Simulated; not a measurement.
# V2Zr2Si2, PBE: a self-consistent calculation at fixed positions

Program: an electronic-structure code (development build), plane waves with its own PAW datasets. The cell is strained, with displaced atoms. It was generated, and needn't be a real material.

## Input

Lengths are in Å, energies in eV and positions fractional. Keys for the starting density, mixing and convergence are left out.

```yaml
crystal:
  lattice:
    - [3.715772, 0.006261, -0.010564]
    - [0.006261, 3.777916, 0.031518]
    - [-0.02062, 0.061518, 7.348569]
  atoms:
    - { symbol: V, position: [0.99289, 0.952538, 0.982759] }
    - { symbol: V, position: [0.595226, 0.457849, 0.992711] }
    - { symbol: Zr, position: [0.510561, 0.035791, 0.650504] }
    - { symbol: Zr, position: [0.038714, 0.483972, 0.365181] }
    - { symbol: Si, position: [0.473046, 0.938994, 0.279656] }
    - { symbol: Si, position: [0.003692, 0.604594, 0.776392] }
kpoints:
  mp_grid: { grid: [5, 5, 3], shift: [0.5, 0.5, 0.5] }
magnetization:
  spin_polarized: false
scf:
  occupations: { method: fermi_dirac }
  lower_state_search: "off"
hamiltonian:
  pseudopotentials: { kind: paw }
  xc: pbe
basis:
  ecutwfc: 420
```

## Result

- Free energy: -15465.4428 eV per cell, -2577.5738 eV per atom (its zero depends on the PAW datasets)
- Energy extrapolated to zero smearing: -15465.3672 eV per cell
- Valence electrons: 58
- k-points at the start of the run: 38
- Spin: not polarised

Electrons near each atom are the smooth valence density's integral over a sphere (radii in Å: V 1.40, Zr 1.40, Si 1.40). The spheres may overlap, only waves up to 11 Å⁻¹ are summed, and the values aren't ionic charges.

| Atom | Electrons |
|---|---|
| V 1 | 12.65 |
| V 2 | 12.43 |
| Zr 3 | 10.08 |
| Zr 4 | 10.10 |
| Si 5 | 3.59 |
| Si 6 | 4.17 |

Long-wave Fourier components of the smooth valence density, as its integral over the cell times exp(-iG·r), in electrons:

| h k l | d, Å | Re | Im |
|---|---|---|---|
| 0 0 1 | 7.348 | 10.7 | 2.51 |
| 0 1 0 | 3.777 | 0.02 | -0.17 |
| 1 0 0 | 3.716 | 1.54 | 4.26 |
| 0 0 2 | 3.674 | 12.3 | 4.61 |
| 0 1 1 | 3.383 | 0.16 | 10.1 |
| 0 1 -1 | 3.337 | -0.12 | -6.66 |
| 1 0 -1 | 3.324 | 3.81 | 13.1 |
| 1 0 1 | 3.308 | -0.41 | -0.33 |
| 0 1 2 | 2.656 | -2.43 | -8.72 |
| 1 1 0 | 2.654 | 3.34 | 2.33 |
| 1 -1 0 | 2.644 | 1.25 | -7.11 |
| 1 0 -2 | 2.620 | 1.10 | -5.67 |
| 0 1 -2 | 2.612 | -0.05 | 8.39 |
| 1 0 2 | 2.605 | 3.13 | 15.1 |

This state isn't known to be the ground state.
